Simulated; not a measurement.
# Se4Cm2, PBE +U: a self-consistent calculation at fixed positions

Program: an electronic-structure code (development build), plane waves with its own PAW datasets. The cell is strained, with displaced atoms. It was generated, and needn't be a real material.

## Input

Lengths are in Å, energies in eV and positions fractional. Keys for the starting density, mixing and convergence are left out.

```yaml
crystal:
  lattice:
    - [4.122859, 0.006703, 0.007629]
    - [0.006703, 4.094151, -0.010424]
    - [0.015588, -0.021298, 8.35047]
  atoms:
    - { symbol: Se, position: [0.99725, 0.005398, 0.002542], spin: 0.0 }
    - { symbol: Se, position: [0.502249, 0.500947, 0.993772], spin: 0.0 }
    - { symbol: Se, position: [0.504177, 0.036146, 0.606935], spin: 0.0 }
    - { symbol: Se, position: [0.002201, 0.509245, 0.3687], spin: 0.0 }
    - { symbol: Cm, position: [0.505281, 0.016061, 0.271028], spin: 7.0 }
    - { symbol: Cm, position: [0.98846, 0.484419, 0.73482], spin: 7.0 }
kpoints:
  mp_grid: { grid: [5, 5, 2], shift: [0.5, 0.5, 0.0] }
magnetization:
  spin_polarized: true
scf:
  occupations: { method: cold, width: 0.0988 }
hamiltonian:
  pseudopotentials: { kind: paw }
  xc: pbe
  hubbard:
    projectors: all-electron-ortho-atomic
    sites:
      - { species: Cm, l: f, u_eff: 3.06 }
      - { species: Se, l: p, u_eff: 0.0 }
    v: [{ species: [Cm, Se], l: [f, p], v: 1.46, r_cut: 3.367 }]
basis:
  ecutwfc: 420
```

## Result

- Free energy: -54273.2298 eV per cell, -9045.5383 eV per atom (its zero depends on the PAW datasets)
- Energy extrapolated to zero smearing: -54273.2281 eV per cell
- Valence electrons: 100
- k-points at the start of the run: 26
- Spin: collinear
- Total spin moment of the cell: about 13.8 μB

Electrons near each atom are the smooth valence density's integral over a sphere (radii in Å: Se 1.40, Cm 1.40). The spheres may overlap, only waves up to 11 Å⁻¹ are summed, and the values aren't ionic charges. The spin moments are the program's own, from other spheres that don't overlap.

| Atom | Electrons | Spin moment, μB |
|---|---|---|
| Se 1 | 14.99 | -0.06 |
| Se 2 | 14.99 | -0.05 |
| Se 3 | 15.11 | -0.04 |
| Se 4 | 15.11 | -0.04 |
| Cm 5 | 15.35 | 6.67 |
| Cm 6 | 15.31 | 6.73 |

Long-wave Fourier components of the smooth valence density, as its integral over the cell times exp(-iG·r), in electrons:

| h k l | d, Å | Re | Im |
|---|---|---|---|
| 0 0 1 | 8.350 | 4.34 | -1.29 |
| 0 0 2 | 4.175 | 3.31 | 1.79 |
| 1 0 0 | 4.123 | -0.03 | 1.88 |
| 0 1 0 | 4.094 | -0.32 | -4.98 |
| 1 0 1 | 3.702 | 0.93 | 5.46 |
| 1 0 -1 | 3.691 | 2.49 | -5.21 |
| 0 1 -1 | 3.683 | -3.69 | 8.40 |
| 0 1 1 | 3.669 | 0.76 | -5.14 |
| 1 0 2 | 2.939 | -2.91 | 15.3 |
| 0 1 -2 | 2.931 | 6.33 | 18.9 |
| 1 0 -2 | 2.928 | -3.84 | -16.4 |
| 0 1 2 | 2.916 | 0.44 | -17.0 |
| 1 1 0 | 2.910 | -18.0 | 2.73 |
| 1 -1 0 | 2.900 | -18.3 | -2.54 |

This state isn't known to be the ground state. An open f shell has many self-consistent states, and a run often ends in a higher one.
